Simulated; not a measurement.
# Mn2V4O8, a composed functional: a self-consistent calculation at fixed positions

Program: an electronic-structure code (development build), plane waves with its own PAW datasets. The cell matches entry 9014940 of the Crystallography Open Database, at 0.995 times its volume per atom.

## Input

Lengths are in Å, energies in eV and positions fractional. Keys for the starting density, mixing and convergence are left out.

```yaml
crystal:
  lattice:
    - [0.0, 4.25316952, 4.25316952]
    - [4.25316952, 0.0, 4.25316952]
    - [4.25316952, 4.25316952, 0.0]
  atoms:
    - { symbol: Mn, position: [0.0, 0.0, 0.0] }
    - { symbol: Mn, position: [0.25, 0.25, 0.25] }
    - { symbol: V, position: [0.625, 0.625, 0.625] }
    - { symbol: V, position: [0.125, 0.625, 0.625] }
    - { symbol: V, position: [0.625, 0.625, 0.125] }
    - { symbol: V, position: [0.625, 0.125, 0.625] }
    - { symbol: O, position: [0.3883, 0.3883, 0.3883] }
    - { symbol: O, position: [0.4149, 0.8617, 0.8617] }
    - { symbol: O, position: [0.3883, 0.3883, 0.8351] }
    - { symbol: O, position: [0.8617, 0.4149, 0.8617] }
    - { symbol: O, position: [0.8351, 0.3883, 0.3883] }
    - { symbol: O, position: [0.8617, 0.8617, 0.8617] }
    - { symbol: O, position: [0.3883, 0.8351, 0.3883] }
    - { symbol: O, position: [0.8617, 0.8617, 0.4149] }
kpoints:
  mp_grid: { grid: [4, 4, 4], shift: [0.0, 0.0, 0.0] }
magnetization:
  spin_polarized: false
scf:
  occupations: { method: fermi_dirac }
  lower_state_search: "off"
hamiltonian:
  pseudopotentials: { kind: paw }
  xc: { exchange: pbe, correlation: vwn5 }
basis:
  ecutwfc: 420
```

## Result

- Free energy: -24205.9137 eV per cell, -1728.9938 eV per atom (its zero depends on the PAW datasets)
- Energy extrapolated to zero smearing: -24205.5414 eV per cell
- Valence electrons: 130
- k-points at the start of the run: 8
- Spin: not polarised

Electrons near each atom are the smooth valence density's integral over a sphere (radii in Å: Mn 1.40, V 1.40, O 0.95). The spheres may overlap, only waves up to 11 Å⁻¹ are summed, and the values aren't ionic charges.

| Atom | Electrons |
|---|---|
| Mn 1 | 14.51 |
| Mn 2 | 14.51 |
| V 3 | 12.82 |
| V 4 | 12.82 |
| V 5 | 12.82 |
| V 6 | 12.82 |
| O 7 | 5.76 |
| O 8 | 5.76 |
| O 9 | 5.76 |
| O 10 | 5.76 |
| O 11 | 5.76 |
| O 12 | 5.76 |
| O 13 | 5.76 |
| O 14 | 5.76 |

Long-wave Fourier components of the smooth valence density, as its integral over the cell times exp(-iG·r), in electrons:

| h k l | d, Å | Re | Im |
|---|---|---|---|
| 0 0 1 | 4.911 | -6.11 | 6.11 |
| 0 1 0 | 4.911 | -6.11 | 6.11 |
| 1 0 0 | 4.911 | -6.11 | 6.11 |
| 1 1 1 | 4.911 | -6.11 | -6.11 |
| 0 1 -1 | 3.007 | 21.8 | 0.00 |
| 1 0 -1 | 3.007 | 21.8 | 0.00 |
| 1 1 2 | 3.007 | 21.8 | 0.00 |
| 1 2 1 | 3.007 | 21.8 | 0.00 |
| 1 -1 0 | 3.007 | 21.8 | 0.00 |
| 2 1 1 | 3.007 | 21.8 | 0.00 |
| 1 1 -1 | 2.565 | 18.9 | -18.9 |
| 1 2 0 | 2.565 | 18.9 | 18.9 |
| 2 1 0 | 2.565 | 18.9 | 18.9 |
| 2 2 1 | 2.565 | 18.9 | -18.9 |

This state isn't known to be the ground state.
